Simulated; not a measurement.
# Be8Si2Mn2Ir2, a composed functional: a self-consistent calculation at fixed positions

Program: an electronic-structure code (development build), plane waves with its own PAW datasets. The cell is a stack of two films. It was generated, and needn't be a real material.

## Input

Lengths are in Å, energies in eV and positions fractional. Keys for the starting density, mixing and convergence are left out.

```yaml
crystal:
  lattice:
    - [3.788895, -0.0376, 0.003505]
    - [-0.0376, 3.730087, 0.03159]
    - [0.01071, 0.096523, 11.420337]
  atoms:
    - { symbol: Be, position: [0.591074, 0.917601, 0.483381] }
    - { symbol: Be, position: [0.04217, 0.463276, 0.474153] }
    - { symbol: Be, position: [0.619169, 0.443633, 0.156681] }
    - { symbol: Be, position: [0.101594, 0.914216, 0.182143] }
    - { symbol: Si, position: [0.524767, 0.442467, 0.573016] }
    - { symbol: Si, position: [0.076512, 0.995675, 0.368627] }
    - { symbol: Be, position: [0.540834, 0.919484, 0.039997] }
    - { symbol: Be, position: [0.085847, 0.37166, 0.032978] }
    - { symbol: Be, position: [0.094537, 0.402786, 0.309414] }
    - { symbol: Be, position: [0.61316, 0.947381, 0.290814] }
    - { symbol: Mn, position: [0.461626, 0.956376, 0.726223] }
    - { symbol: Mn, position: [0.907004, 0.452186, 0.732109] }
    - { symbol: Ir, position: [0.493654, 0.487014, 0.882989] }
    - { symbol: Ir, position: [0.938951, 0.976345, 0.872045] }
kpoints:
  mp_grid: { grid: [5, 5, 2], shift: [0.0, 0.5, 0.0] }
magnetization:
  spin_polarized: false
scf:
  occupations: { method: cold, width: 0.0294 }
  lower_state_search: "off"
hamiltonian:
  pseudopotentials: { kind: paw }
  xc:
    exchange: { pbe: { weight: 1.0, kappa: 0.564, mu: 0.1812 } }
    correlation: { pbe: { weight: 1.0, beta: 0.0385 } }
basis:
  ecutwfc: 420
```

## Result

- Free energy: -33549.1022 eV per cell, -2396.3644 eV per atom (its zero depends on the PAW datasets)
- Energy extrapolated to zero smearing: -33549.1021 eV per cell
- Valence electrons: 88
- k-points at the start of the run: 26
- Spin: not polarised

Electrons near each atom are the smooth valence density's integral over a sphere (radii in Å: Be 1.31, Si 1.40, Mn 1.40, Ir 1.40). The spheres may overlap, only waves up to 11 Å⁻¹ are summed, and the values aren't ionic charges.

| Atom | Electrons |
|---|---|
| Be 1 | 2.32 |
| Be 2 | 2.45 |
| Be 3 | 1.80 |
| Be 4 | 2.04 |
| Si 5 | 3.83 |
| Si 6 | 4.39 |
| Be 7 | 1.97 |
| Be 8 | 1.97 |
| Be 9 | 2.69 |
| Be 10 | 2.32 |
| Mn 11 | 14.91 |
| Mn 12 | 15.12 |
| Ir 13 | 16.34 |
| Ir 14 | 16.35 |

Long-wave Fourier components of the smooth valence density, as its integral over the cell times exp(-iG·r), in electrons:

| h k l | d, Å | Re | Im |
|---|---|---|---|
| 0 0 1 | 11.419 | 14.4 | 42.5 |
| 0 0 2 | 5.710 | -21.9 | 21.4 |
| 0 0 3 | 3.806 | -6.52 | -4.14 |
| 1 0 0 | 3.788 | -2.48 | 7.37 |
| 0 1 0 | 3.729 | 0.26 | -0.20 |
| 1 0 1 | 3.598 | -7.53 | -1.28 |
| 1 0 -1 | 3.593 | 6.61 | 5.91 |
| 0 1 1 | 3.563 | -0.69 | -0.87 |
| 0 1 -1 | 3.527 | -0.46 | 2.11 |
| 1 0 2 | 3.160 | -3.23 | -0.46 |
| 1 0 -2 | 3.154 | 0.84 | -6.28 |
| 0 1 2 | 3.147 | -3.15 | 1.21 |
| 0 1 -2 | 3.098 | -1.75 | -1.25 |
| 0 0 4 | 2.855 | -1.05 | 9.67 |

This state isn't known to be the ground state.
